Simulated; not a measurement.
# Se, r2SCAN: a self-consistent calculation at fixed positions

Program: an electronic-structure code (development build), plane waves with its own PAW datasets. The system is an isolated atom, molecule or cluster in a periodic box.

## Input

Lengths are in Å, energies in eV and positions fractional. Keys for the starting density, mixing and convergence are left out.

```yaml
crystal:
  lattice:
    - [10.977535, 0.0, 0.0]
    - [0.0, 10.281417, 0.0]
    - [0.0, 0.0, 9.193535]
  atoms:
    - { symbol: Se, position: [0.106932, 0.030483, 0.856077] }
kpoints:
  mp_grid: { grid: [1, 1, 1], shift: [0.0, 0.0, 0.0] }
magnetization:
  spin_polarized: false
scf:
  occupations: { method: fermi_dirac }
  lower_state_search: "off"
hamiltonian:
  pseudopotentials: { kind: paw }
  xc: r2scan
basis:
  ecutwfc: 500
```

## Result

- Free energy: -5474.6283 eV per cell, -5474.6283 eV per atom (its zero depends on the PAW datasets)
- Energy extrapolated to zero smearing: -5474.4374 eV per cell
- Valence electrons: 16
- k-points at the start of the run: 1
- Spin: not polarised

Electrons near each atom are the smooth valence density's integral over a sphere (radii in Å: Se 1.40). The spheres may overlap, only waves up to 11 Å⁻¹ are summed, and the values aren't ionic charges.

| Atom | Electrons |
|---|---|
| Se 1 | 14.46 |

Long-wave Fourier components of the smooth valence density, as its integral over the cell times exp(-iG·r), in electrons:

| h k l | d, Å | Re | Im |
|---|---|---|---|
| 1 0 0 | 10.977 | 12.1 | -9.60 |
| 0 1 0 | 10.281 | 15.1 | -2.92 |
| 0 0 1 | 9.194 | 9.39 | 11.9 |
| 1 1 0 | 7.504 | 9.64 | -11.3 |
| 1 -1 0 | 7.504 | 13.1 | -6.85 |
| 1 0 1 | 7.048 | 14.3 | 3.38 |
| 1 0 -1 | 7.048 | -0.08 | -14.7 |
| 0 1 1 | 6.853 | 11.1 | 9.56 |
| 0 1 -1 | 6.853 | 6.68 | -13.0 |
| 1 1 1 | 5.813 | 14.1 | 0.58 |
| 1 1 -1 | 5.813 | -2.77 | -13.9 |
| 1 -1 1 | 5.813 | 12.9 | 5.82 |
| 1 -1 -1 | 5.813 | 2.62 | -13.9 |
| 2 0 0 | 5.489 | 3.14 | -13.6 |

This state isn't known to be the ground state.
